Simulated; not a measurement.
# Mn2Sn2O6, r2SCAN: a self-consistent calculation at fixed positions

Program: an electronic-structure code (development build), plane waves with its own PAW datasets. The cell matches entry 1004021 of the Crystallography Open Database, at 1.035 times its volume per atom.

## Input

Lengths are in Å, energies in eV and positions fractional. Keys for the starting density, mixing and convergence are left out.

```yaml
crystal:
  lattice:
    - [5.805998, 0.0, 0.0]
    - [3.2760192, 4.79346836, 0.0]
    - [3.2760192, 1.72907476, 4.47074995]
  atoms:
    - { symbol: Mn, position: [0.3617, 0.3617, 0.3617] }
    - { symbol: Mn, position: [0.6383, 0.6383, 0.6383] }
    - { symbol: Sn, position: [0.1512, 0.1512, 0.1512] }
    - { symbol: Sn, position: [0.8488, 0.8488, 0.8488] }
    - { symbol: O, position: [0.557, 0.96, 0.227] }
    - { symbol: O, position: [0.227, 0.557, 0.96] }
    - { symbol: O, position: [0.96, 0.227, 0.557] }
    - { symbol: O, position: [0.443, 0.04, 0.773] }
    - { symbol: O, position: [0.773, 0.443, 0.04] }
    - { symbol: O, position: [0.04, 0.773, 0.443] }
kpoints:
  mp_grid: { grid: [4, 4, 4], shift: [0.0, 0.0, 0.0] }
magnetization:
  spin_polarized: false
scf:
  occupations: { method: fermi_dirac, width: 0.0913 }
  lower_state_search: "off"
hamiltonian:
  pseudopotentials: { kind: paw }
  xc: r2scan
basis:
  ecutwfc: 500
```

## Result

- Free energy: -23292.3102 eV per cell, -2329.2310 eV per atom (its zero depends on the PAW datasets)
- Energy extrapolated to zero smearing: -23292.1378 eV per cell
- Valence electrons: 94
- k-points at the start of the run: 14
- Spin: not polarised

Electrons near each atom are the smooth valence density's integral over a sphere (radii in Å: Mn 1.40, Sn 1.40, O 0.95). The spheres may overlap, only waves up to 11 Å⁻¹ are summed, and the values aren't ionic charges.

| Atom | Electrons |
|---|---|
| Mn 1 | 14.09 |
| Mn 2 | 14.09 |
| Sn 3 | 12.54 |
| Sn 4 | 12.54 |
| O 5 | 5.70 |
| O 6 | 5.70 |
| O 7 | 5.70 |
| O 8 | 5.70 |
| O 9 | 5.70 |
| O 10 | 5.70 |

Long-wave Fourier components of the smooth valence density, as its integral over the cell times exp(-iG·r), in electrons:

| h k l | d, Å | Re | Im |
|---|---|---|---|
| 1 1 1 | 4.891 | -0.10 | 0.00 |
| 0 1 0 | 4.471 | -2.02 | 0.00 |
| 0 0 1 | 4.471 | -2.02 | 0.00 |
| 1 0 0 | 4.471 | -2.02 | 0.00 |
| 1 1 0 | 3.954 | -14.3 | 0.00 |
| 0 1 1 | 3.954 | -14.3 | 0.00 |
| 1 0 1 | 3.954 | -14.3 | 0.00 |
| 1 2 1 | 2.890 | -28.0 | 0.00 |
| 2 1 1 | 2.890 | -28.0 | 0.00 |
| 1 1 2 | 2.890 | -28.0 | 0.00 |
| 1 -1 0 | 2.710 | 22.4 | 0.00 |
| 0 1 -1 | 2.710 | 22.4 | 0.00 |
| 1 0 -1 | 2.710 | 22.4 | 0.00 |
| 2 2 1 | 2.488 | 5.99 | 0.00 |

This state isn't known to be the ground state.
